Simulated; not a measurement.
# Mg3Au3Gd3, PBE: a self-consistent calculation at fixed positions

Program: an electronic-structure code (development build), plane waves with its own PAW datasets. The cell is strained, with displaced atoms. It was generated, and needn't be a real material.

## Input

Lengths are in Å, energies in eV and positions fractional. Keys for the starting density, mixing and convergence are left out.

```yaml
crystal:
  lattice:
    - [3.764075, 6.496813, -0.05794]
    - [-3.794591, 6.514432, -0.054632]
    - [-0.001805, -0.035467, 4.068092]
  atoms:
    - { symbol: Mg, position: [0.758026, 0.239133, 0.478751] }
    - { symbol: Mg, position: [0.244292, 0.997758, 0.488053] }
    - { symbol: Mg, position: [0.000829, 0.744282, 0.51395] }
    - { symbol: Au, position: [0.015892, 0.993906, 0.00279] }
    - { symbol: Au, position: [0.338212, 0.326792, 0.504555] }
    - { symbol: Au, position: [0.681235, 0.656534, 0.492691] }
    - { symbol: Gd, position: [0.419099, 0.604538, 0.052453] }
    - { symbol: Gd, position: [0.591173, 0.003751, 0.982985] }
    - { symbol: Gd, position: [0.008373, 0.41741, 0.977707] }
kpoints:
  mp_grid: { grid: [3, 3, 5], shift: [0.0, 0.0, 0.5] }
magnetization:
  spin_polarized: false
scf:
  occupations: { method: fermi_dirac }
  lower_state_search: "off"
hamiltonian:
  pseudopotentials: { kind: paw }
  xc: pbe
basis:
  ecutwfc: 420
```

## Result

- Free energy: -73200.9033 eV per cell, -8133.4337 eV per atom (its zero depends on the PAW datasets)
- Energy extrapolated to zero smearing: -73199.6158 eV per cell
- Valence electrons: 141
- k-points at the start of the run: 23
- Spin: not polarised

Electrons near each atom are the smooth valence density's integral over a sphere (radii in Å: Mg 1.40, Au 1.40, Gd 1.40). The spheres may overlap, only waves up to 11 Å⁻¹ are summed, and the values aren't ionic charges.

| Atom | Electrons |
|---|---|
| Mg 1 | 9.05 |
| Mg 2 | 9.12 |
| Mg 3 | 9.08 |
| Au 4 | 18.00 |
| Au 5 | 17.95 |
| Au 6 | 17.98 |
| Gd 7 | 15.90 |
| Gd 8 | 15.87 |
| Gd 9 | 15.89 |

Long-wave Fourier components of the smooth valence density, as its integral over the cell times exp(-iG·r), in electrons:

| h k l | d, Å | Re | Im |
|---|---|---|---|
| 0 1 0 | 6.549 | -1.31 | 1.32 |
| 1 0 0 | 6.522 | -0.50 | -0.73 |
| 1 1 0 | 6.505 | -2.82 | -1.30 |
| 0 0 1 | 4.068 | -0.29 | -2.50 |
| 1 -1 0 | 3.779 | 17.2 | 4.90 |
| 1 2 0 | 3.769 | 23.1 | 11.4 |
| 2 1 0 | 3.754 | 15.3 | -9.99 |
| 1 1 -1 | 3.476 | 12.6 | 6.08 |
| 0 1 -1 | 3.468 | 9.15 | -0.31 |
| 1 0 -1 | 3.466 | 10.6 | -5.99 |
| 0 1 1 | 3.443 | 13.8 | 3.90 |
| 1 0 1 | 3.437 | 8.18 | 2.65 |
| 1 1 1 | 3.422 | 7.28 | -8.76 |
| 0 2 0 | 3.275 | 13.1 | -3.36 |

This state isn't known to be the ground state.
